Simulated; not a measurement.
# Pb2I2F2Ba2H2Br2, a composed functional: a self-consistent calculation at fixed positions

Program: an electronic-structure code (development build), plane waves with its own PAW datasets. The cell is a stack of two films. It was generated, and needn't be a real material.

## Input

Lengths are in Å, energies in eV and positions fractional. Keys for the starting density, mixing and convergence are left out.

```yaml
crystal:
  lattice:
    - [8.060408, 0.004536, 0.03345]
    - [0.00246, 4.362059, -0.016524]
    - [0.039136, -0.035644, 9.410465]
  atoms:
    - { symbol: Pb, position: [0.69585, 0.069713, 0.115616] }
    - { symbol: Pb, position: [0.380444, 0.540707, 0.359201] }
    - { symbol: I, position: [0.219854, 0.026519, 0.113439] }
    - { symbol: I, position: [0.897499, 0.539906, 0.355417] }
    - { symbol: F, position: [0.550294, 0.540335, 0.113607] }
    - { symbol: F, position: [0.561708, 0.067395, 0.329029] }
    - { symbol: Ba, position: [0.878137, 0.542729, 0.83796] }
    - { symbol: Ba, position: [0.551514, 0.032399, 0.608825] }
    - { symbol: H, position: [0.71513, 0.55765, 0.621285] }
    - { symbol: H, position: [0.720039, 0.028221, 0.84168] }
    - { symbol: Br, position: [0.376121, 0.524445, 0.828764] }
    - { symbol: Br, position: [0.042244, 0.053194, 0.627367] }
kpoints:
  mp_grid: { grid: [3, 4, 2], shift: [0.5, 0.5, 0.5] }
magnetization:
  spin_polarized: false
scf:
  occupations: { method: fermi_dirac }
  lower_state_search: "off"
hamiltonian:
  pseudopotentials: { kind: paw }
  xc: { exchange: { slater: 0.7, rpbe: 0.3 }, correlation: lda }
basis:
  ecutwfc: 420
```

## Result

- Free energy: -57119.2408 eV per cell, -4759.9367 eV per atom (its zero depends on the PAW datasets)
- Energy extrapolated to zero smearing: -57119.2351 eV per cell
- Valence electrons: 112
- k-points at the start of the run: 12
- Spin: not polarised

Electrons near each atom are the smooth valence density's integral over a sphere (radii in Å: Pb 1.40, I 1.40, F 0.96, Ba 1.40, H 0.66, Br 1.40). The spheres may overlap, only waves up to 11 Å⁻¹ are summed, and the values aren't ionic charges.

| Atom | Electrons |
|---|---|
| Pb 1 | 11.81 |
| Pb 2 | 11.73 |
| I 3 | 15.02 |
| I 4 | 15.06 |
| F 5 | 6.63 |
| F 6 | 6.68 |
| Ba 7 | 7.36 |
| Ba 8 | 7.37 |
| H 9 | 0.64 |
| H 10 | 0.64 |
| Br 11 | 6.04 |
| Br 12 | 6.06 |

Long-wave Fourier components of the smooth valence density, as its integral over the cell times exp(-iG·r), in electrons:

| h k l | d, Å | Re | Im |
|---|---|---|---|
| 0 0 1 | 9.410 | 1.85 | -27.2 |
| 1 0 0 | 8.060 | -11.2 | 6.28 |
| 1 0 1 | 6.147 | -2.74 | 4.21 |
| 1 0 -1 | 6.096 | -2.06 | -10.8 |
| 0 0 2 | 4.705 | -9.81 | -2.89 |
| 0 1 0 | 4.362 | -0.85 | -1.91 |
| 1 0 2 | 4.078 | -4.59 | 4.12 |
| 1 0 -2 | 4.049 | 4.47 | -8.34 |
| 2 0 0 | 4.030 | 1.02 | 6.40 |
| 0 1 -1 | 3.969 | 12.4 | -3.16 |
| 0 1 1 | 3.946 | 10.2 | -2.93 |
| 1 1 0 | 3.838 | -2.95 | -2.05 |
| 1 -1 0 | 3.834 | -5.42 | -7.13 |
| 2 0 1 | 3.716 | -19.9 | -6.99 |

This state isn't known to be the ground state.
